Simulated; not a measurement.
# AgCl, BLYP: a self-consistent calculation at fixed positions

Program: an electronic-structure code (development build), plane waves with its own PAW datasets. The cell matches entry 9008597 of the Crystallography Open Database, at 0.998 times its volume per atom.

## Input

Lengths are in Å, energies in eV and positions fractional. Keys for the starting density, mixing and convergence are left out.

```yaml
crystal:
  lattice:
    - [0.0, 2.732702, 2.732702]
    - [2.732702, 0.0, 2.732702]
    - [2.732702, 2.732702, 0.0]
  atoms:
    - { symbol: Ag, position: [0.0, 0.0, 0.0] }
    - { symbol: Cl, position: [0.5, 0.5, 0.5] }
kpoints:
  mp_grid: { grid: [6, 6, 6], shift: [0.0, 0.0, 0.0] }
magnetization:
  spin_polarized: false
scf:
  occupations: { method: methfessel_paxton, width: 0.2987 }
  lower_state_search: "off"
hamiltonian:
  pseudopotentials: { kind: paw }
  xc: blyp
basis:
  ecutwfc: 420
```

## Result

- Free energy: -8691.1991 eV per cell, -4345.5996 eV per atom (its zero depends on the PAW datasets)
- Energy extrapolated to zero smearing: -8691.2001 eV per cell
- Valence electrons: 26
- k-points at the start of the run: 16
- Spin: not polarised

Electrons near each atom are the smooth valence density's integral over a sphere (radii in Å: Ag 1.40, Cl 1.28). The spheres may overlap, only waves up to 11 Å⁻¹ are summed, and the values aren't ionic charges.

| Atom | Electrons |
|---|---|
| Ag 1 | 17.91 |
| Cl 2 | 6.25 |

Long-wave Fourier components of the smooth valence density, as its integral over the cell times exp(-iG·r), in electrons:

| h k l | d, Å | Re | Im |
|---|---|---|---|
| 0 0 1 | 3.155 | 9.36 | 0.00 |
| 0 1 0 | 3.155 | 9.36 | 0.00 |
| 1 0 0 | 3.155 | 9.36 | 0.00 |
| 1 1 1 | 3.155 | 9.36 | 0.00 |
| 0 1 1 | 2.733 | 14.9 | 0.00 |
| 1 0 1 | 2.733 | 14.9 | 0.00 |
| 1 1 0 | 2.733 | 14.9 | 0.00 |
| 0 1 -1 | 1.932 | 9.29 | 0.00 |
| 1 0 -1 | 1.932 | 9.29 | 0.00 |
| 1 1 2 | 1.932 | 9.29 | 0.00 |
| 1 2 1 | 1.932 | 9.29 | 0.00 |
| 1 -1 0 | 1.932 | 9.29 | 0.00 |
| 2 1 1 | 1.932 | 9.29 | 0.00 |
| 0 1 2 | 1.648 | 5.64 | 0.00 |

This state isn't known to be the ground state.
